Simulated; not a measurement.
# Ir4S4Se, PBE: a self-consistent calculation at fixed positions

Program: an electronic-structure code (development build), plane waves with its own PAW datasets. The cell is a crystal's, with a point defect. It was generated, and needn't be a real material.

## Input

Lengths are in Å, energies in eV and positions fractional. Keys for the starting density, mixing and convergence are left out.

```yaml
crystal:
  lattice:
    - [5.60779, 3.235125, 0.000165]
    - [-1.871515, 3.239024, -0.000648]
    - [3.740286, -0.002751, 5.832803]
  atoms:
    - { symbol: Ir, position: [0.005394, 0.01236, 0.003497] }
    - { symbol: Ir, position: [0.524873, 0.455651, 0.949779] }
    - { symbol: Ir, position: [0.2422, 0.773562, 0.519201] }
    - { symbol: Ir, position: [0.773723, 0.219466, 0.483325] }
    - { symbol: S, position: [0.046416, 0.637483, 0.218119] }
    - { symbol: S, position: [0.523126, 0.108856, 0.23892] }
    - { symbol: S, position: [0.430132, 0.898742, 0.788846] }
    - { symbol: S, position: [0.95513, 0.409063, 0.767273] }
    - { symbol: Se, position: [0.800589, 0.687276, 0.705444] }
kpoints:
  mp_grid: { grid: [3, 5, 3], shift: [0.0, 0.0, 0.5] }
magnetization:
  spin_polarized: false
scf:
  occupations: { method: fermi_dirac }
  lower_state_search: "off"
hamiltonian:
  pseudopotentials: { kind: paw }
  xc: pbe
basis:
  ecutwfc: 420
```

## Result

- Free energy: -56804.9577 eV per cell, -6311.6620 eV per atom (its zero depends on the PAW datasets)
- Energy extrapolated to zero smearing: -56804.8535 eV per cell
- Valence electrons: 108
- k-points at the start of the run: 23
- Spin: not polarised

Electrons near each atom are the smooth valence density's integral over a sphere (radii in Å: Ir 1.40, S 1.32, Se 1.40). The spheres may overlap, only waves up to 11 Å⁻¹ are summed, and the values aren't ionic charges.

| Atom | Electrons |
|---|---|
| Ir 1 | 16.05 |
| Ir 2 | 16.38 |
| Ir 3 | 15.84 |
| Ir 4 | 16.39 |
| S 5 | 5.43 |
| S 6 | 5.25 |
| S 7 | 5.71 |
| S 8 | 6.78 |
| Se 9 | 17.43 |

Long-wave Fourier components of the smooth valence density, as its integral over the cell times exp(-iG·r), in electrons:

| h k l | d, Å | Re | Im |
|---|---|---|---|
| 0 0 1 | 5.832 | -1.58 | 17.9 |
| 1 0 1 | 5.661 | -13.5 | -2.57 |
| 1 0 0 | 5.660 | 7.51 | 13.6 |
| 0 1 -1 | 3.562 | 10.4 | 2.49 |
| 0 1 0 | 3.562 | -0.06 | 7.58 |
| 1 0 2 | 3.333 | 1.27 | -17.5 |
| 1 0 -1 | 3.333 | 6.15 | -2.18 |
| 1 -1 1 | 3.240 | 41.0 | 6.71 |
| 1 1 0 | 3.238 | 24.8 | -1.37 |
| 2 0 1 | 3.237 | 33.7 | -14.5 |
| 0 0 2 | 2.916 | 18.3 | -0.33 |
| 1 -1 2 | 2.833 | -3.46 | 5.95 |
| 1 -1 0 | 2.832 | -0.74 | -10.6 |
| 1 1 -1 | 2.831 | -6.25 | 7.93 |

This state isn't known to be the ground state.
